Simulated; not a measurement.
# Bi4I4O4, PBE: a self-consistent calculation at fixed positions

Program: an electronic-structure code (development build), plane waves with its own PAW datasets. The cell is a crystal's, with a point defect. It was generated, and needn't be a real material.

## Input

Lengths are in Å, energies in eV and positions fractional. Keys for the starting density, mixing and convergence are left out.

```yaml
crystal:
  lattice:
    - [8.19184, 0.003367, -0.020438]
    - [0.001684, 4.110832, -0.008628]
    - [4.077906, -0.013525, 7.211992]
  atoms:
    - { symbol: Bi, position: [0.427349, 0.525746, 0.125213] }
    - { symbol: I, position: [0.940974, 0.484073, 0.126944] }
    - { symbol: Bi, position: [0.283211, 0.040523, 0.882361] }
    - { symbol: Bi, position: [0.816836, 0.980281, 0.87175] }
    - { symbol: O, position: [0.993675, 0.009132, 0.006118] }
    - { symbol: O, position: [0.537571, 0.02233, 0.978271] }
    - { symbol: O, position: [0.239509, 0.499129, 0.990347] }
    - { symbol: O, position: [0.772313, 0.484734, 0.97796] }
    - { symbol: Bi, position: [0.165505, 0.502326, 0.657488] }
    - { symbol: I, position: [0.648666, 0.528326, 0.666983] }
    - { symbol: I, position: [0.083517, 0.991055, 0.32321] }
    - { symbol: I, position: [0.608738, 0.982387, 0.325178] }
kpoints:
  mp_grid: { grid: [3, 5, 3], shift: [0.5, 0.0, 0.0] }
magnetization:
  spin_polarized: false
scf:
  occupations: { method: fermi_dirac }
  lower_state_search: "off"
hamiltonian:
  pseudopotentials: { kind: paw }
  xc: pbe
basis:
  ecutwfc: 420
```

## Result

- Free energy: -81896.7816 eV per cell, -6824.7318 eV per atom (its zero depends on the PAW datasets)
- Energy extrapolated to zero smearing: -81896.6955 eV per cell
- Valence electrons: 152
- k-points at the start of the run: 23
- Spin: not polarised

Electrons near each atom are the smooth valence density's integral over a sphere (radii in Å: Bi 1.40, I 1.40, O 0.95). The spheres may overlap, only waves up to 11 Å⁻¹ are summed, and the values aren't ionic charges.

| Atom | Electrons |
|---|---|
| Bi 1 | 12.70 |
| I 2 | 15.12 |
| Bi 3 | 13.04 |
| Bi 4 | 13.04 |
| O 5 | 5.78 |
| O 6 | 5.73 |
| O 7 | 5.78 |
| O 8 | 5.70 |
| Bi 9 | 12.81 |
| I 10 | 15.16 |
| I 11 | 15.14 |
| I 12 | 15.12 |

Long-wave Fourier components of the smooth valence density, as its integral over the cell times exp(-iG·r), in electrons:

| h k l | d, Å | Re | Im |
|---|---|---|---|
| 0 0 1 | 7.222 | 32.5 | -3.14 |
| 1 0 0 | 7.141 | 5.20 | 3.43 |
| 1 0 1 | 7.110 | 4.80 | -5.13 |
| 1 0 -1 | 4.160 | 4.95 | 3.47 |
| 1 0 2 | 4.142 | 0.21 | -1.97 |
| 0 1 0 | 4.111 | 0.00 | 2.06 |
| 2 0 1 | 4.096 | 0.35 | 2.10 |
| 0 0 2 | 3.611 | -4.37 | 0.71 |
| 0 1 -1 | 3.579 | -1.92 | 7.51 |
| 2 0 0 | 3.570 | -0.68 | -16.1 |
| 1 1 0 | 3.567 | -1.91 | -1.56 |
| 0 1 1 | 3.566 | -0.03 | -15.6 |
| 1 -1 1 | 3.561 | 2.00 | 7.09 |
| 1 -1 0 | 3.558 | 5.32 | 3.79 |

This state isn't known to be the ground state.
